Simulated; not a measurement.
# Pb3O8V2, PBE +U: a self-consistent calculation at fixed positions

Program: an electronic-structure code (development build), plane waves with its own PAW datasets. The cell matches entry 1534194 of the Crystallography Open Database, at 1.000 times its volume per atom.

## Input

Lengths are in Å, energies in eV and positions fractional. Keys for the starting density, mixing and convergence are left out.

```yaml
crystal:
  lattice:
    - [7.65, 0.0, 0.0]
    - [5.31125, 5.50573, 0.0]
    - [5.31125, 2.25613, 5.02224]
  atoms:
    - { symbol: Pb, position: [0.0, 0.0, 0.0] }
    - { symbol: O, position: [0.335, 0.335, 0.335] }
    - { symbol: O, position: [0.665, 0.665, 0.665] }
    - { symbol: O, position: [0.282, 0.282, 0.75] }
    - { symbol: O, position: [0.75, 0.282, 0.282] }
    - { symbol: O, position: [0.282, 0.75, 0.282] }
    - { symbol: O, position: [0.718, 0.718, 0.25] }
    - { symbol: O, position: [0.718, 0.25, 0.718] }
    - { symbol: O, position: [0.25, 0.718, 0.718] }
    - { symbol: Pb, position: [0.208, 0.208, 0.208] }
    - { symbol: Pb, position: [0.792, 0.792, 0.792] }
    - { symbol: V, position: [0.412, 0.412, 0.412] }
    - { symbol: V, position: [0.588, 0.588, 0.588] }
kpoints:
  mp_grid: { grid: [4, 4, 4], shift: [0.5, 0.5, 0.5] }
magnetization:
  spin_polarized: false
scf:
  occupations: { method: fermi_dirac }
  lower_state_search: "off"
hamiltonian:
  pseudopotentials: { kind: paw }
  xc: pbe
  hubbard:
    projectors: all-electron-ortho-atomic
    sites: [{ species: V, l: d, u_eff: 1.32 }]
basis:
  ecutwfc: 420
```

## Result

- Free energy: -46083.7448 eV per cell, -3544.9034 eV per atom (its zero depends on the PAW datasets)
- Energy extrapolated to zero smearing: -46083.7448 eV per cell
- Valence electrons: 116
- k-points at the start of the run: 10
- Spin: not polarised

Electrons near each atom are the smooth valence density's integral over a sphere (radii in Å: Pb 1.40, O 0.95, V 1.40). The spheres may overlap, only waves up to 11 Å⁻¹ are summed, and the values aren't ionic charges.

| Atom | Electrons |
|---|---|
| Pb 1 | 11.62 |
| O 2 | 5.81 |
| O 3 | 5.81 |
| O 4 | 5.68 |
| O 5 | 5.68 |
| O 6 | 5.68 |
| O 7 | 5.68 |
| O 8 | 5.68 |
| O 9 | 5.68 |
| Pb 10 | 11.65 |
| Pb 11 | 11.65 |
| V 12 | 15.53 |
| V 13 | 15.53 |

Eigenvalues of the Hubbard occupation matrices (for one spin):

- V 12 3d: 0.30 0.30 0.36 0.36 0.38
- V 13 3d: 0.30 0.30 0.36 0.36 0.38

Long-wave Fourier components of the smooth valence density, as its integral over the cell times exp(-iG·r), in electrons:

| h k l | d, Å | Re | Im |
|---|---|---|---|
| 1 1 1 | 6.826 | -5.10 | 0.00 |
| 0 0 1 | 5.022 | -11.9 | 0.00 |
| 1 0 0 | 5.022 | -11.9 | 0.00 |
| 0 1 0 | 5.022 | -11.9 | 0.00 |
| 0 1 1 | 4.622 | 7.87 | 0.00 |
| 1 0 1 | 4.622 | 7.87 | 0.00 |
| 1 1 0 | 4.622 | 7.87 | 0.00 |
| 1 1 2 | 3.641 | -6.33 | 0.00 |
| 1 2 1 | 3.641 | -6.33 | 0.00 |
| 2 1 1 | 3.641 | -6.33 | 0.00 |
| 2 2 2 | 3.413 | -19.5 | 0.00 |
| 1 2 2 | 3.213 | 30.9 | 0.00 |
| 2 1 2 | 3.213 | 30.9 | 0.00 |
| 2 2 1 | 3.213 | 30.9 | 0.00 |

This state isn't known to be the ground state.
